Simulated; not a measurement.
# Fe2F6Rb2, PBE +U: a self-consistent calculation at fixed positions

Program: an electronic-structure code (development build), plane waves with its own PAW datasets. The cell is a known structure type with other elements put in, at an estimated volume. It was generated, and needn't be a real material.

## Input

Lengths are in Å, energies in eV and positions fractional. Keys for the starting density, mixing and convergence are left out.

```yaml
crystal:
  lattice:
    - [4.15445281, 0.0, 0.0]
    - [0.0, 4.15445281, 0.0]
    - [0.0, 0.0, 8.30890562]
  atoms:
    - { symbol: Fe, position: [0.0, 0.0, 0.0], spin: 4.0 }
    - { symbol: Fe, position: [0.0, 0.0, 0.5], spin: -4.0 }
    - { symbol: F, position: [0.5, 0.0, 0.0] }
    - { symbol: F, position: [0.5, 0.0, 0.5] }
    - { symbol: F, position: [0.0, 0.5, 0.0] }
    - { symbol: F, position: [0.0, 0.5, 0.5] }
    - { symbol: F, position: [0.0, 0.0, 0.25] }
    - { symbol: F, position: [0.0, 0.0, 0.75] }
    - { symbol: Rb, position: [0.5, 0.5, 0.25] }
    - { symbol: Rb, position: [0.5, 0.5, 0.75] }
kpoints:
  mp_grid: { grid: [4, 4, 2], shift: [0.5, 0.5, 0.0] }
magnetization:
  spin_polarized: true
scf:
  occupations: { method: fermi_dirac, width: 0.0274 }
hamiltonian:
  pseudopotentials: { kind: paw }
  xc: pbe
  hubbard:
    sites: [{ species: Fe, l: d, u_eff: 6.66 }]
    projectors: all-electron-ortho-atomic
basis:
  ecutwfc: 420
```

## Result

- Free energy: -20350.1969 eV per cell, -2035.0197 eV per atom (its zero depends on the PAW datasets)
- Energy extrapolated to zero smearing: -20350.1969 eV per cell
- Valence electrons: 92
- k-points at the start of the run: 16 (the crystal's symmetry wasn't imposed)
- Spin: collinear
- Total spin moment of the cell: about 0.0 μB

Electrons near each atom are the smooth valence density's integral over a sphere (radii in Å: Fe 1.40, F 0.96, Rb 1.40). The spheres may overlap, only waves up to 11 Å⁻¹ are summed, and the values aren't ionic charges. The spin moments are the program's own, from other spheres that don't overlap.

| Atom | Electrons | Spin moment, μB |
|---|---|---|
| Fe 1 | 15.30 | 3.50 |
| Fe 2 | 15.30 | -3.50 |
| F 3 | 6.74 | 0.04 |
| F 4 | 6.74 | -0.04 |
| F 5 | 6.74 | 0.04 |
| F 6 | 6.74 | -0.04 |
| F 7 | 6.73 | 0.00 |
| F 8 | 6.73 | 0.00 |
| Rb 9 | 7.49 | 0.00 |
| Rb 10 | 7.49 | 0.00 |

Long-wave Fourier components of the smooth valence density, as its integral over the cell times exp(-iG·r), in electrons:

| h k l | d, Å | Re | Im |
|---|---|---|---|
| 0 0 2 | 4.154 | 26.7 | 0.00 |
| 0 1 0 | 4.154 | 26.8 | 0.00 |
| 1 0 0 | 4.154 | 26.8 | 0.00 |
| 0 1 2 | 2.938 | 19.4 | 0.00 |
| 0 1 -2 | 2.938 | 19.4 | 0.00 |
| 1 0 2 | 2.938 | 19.4 | 0.00 |
| 1 0 -2 | 2.938 | 19.4 | 0.00 |
| 1 1 0 | 2.938 | 19.5 | 0.00 |
| 1 -1 0 | 2.938 | 19.5 | 0.00 |
| 1 1 1 | 2.770 | 0.17 | 0.00 |
| 1 1 -1 | 2.770 | 0.18 | 0.00 |
| 1 -1 1 | 2.770 | -0.18 | 0.00 |
| 1 -1 -1 | 2.770 | -0.17 | 0.00 |
| 1 1 2 | 2.399 | -14.7 | 0.00 |

This state isn't known to be the ground state.
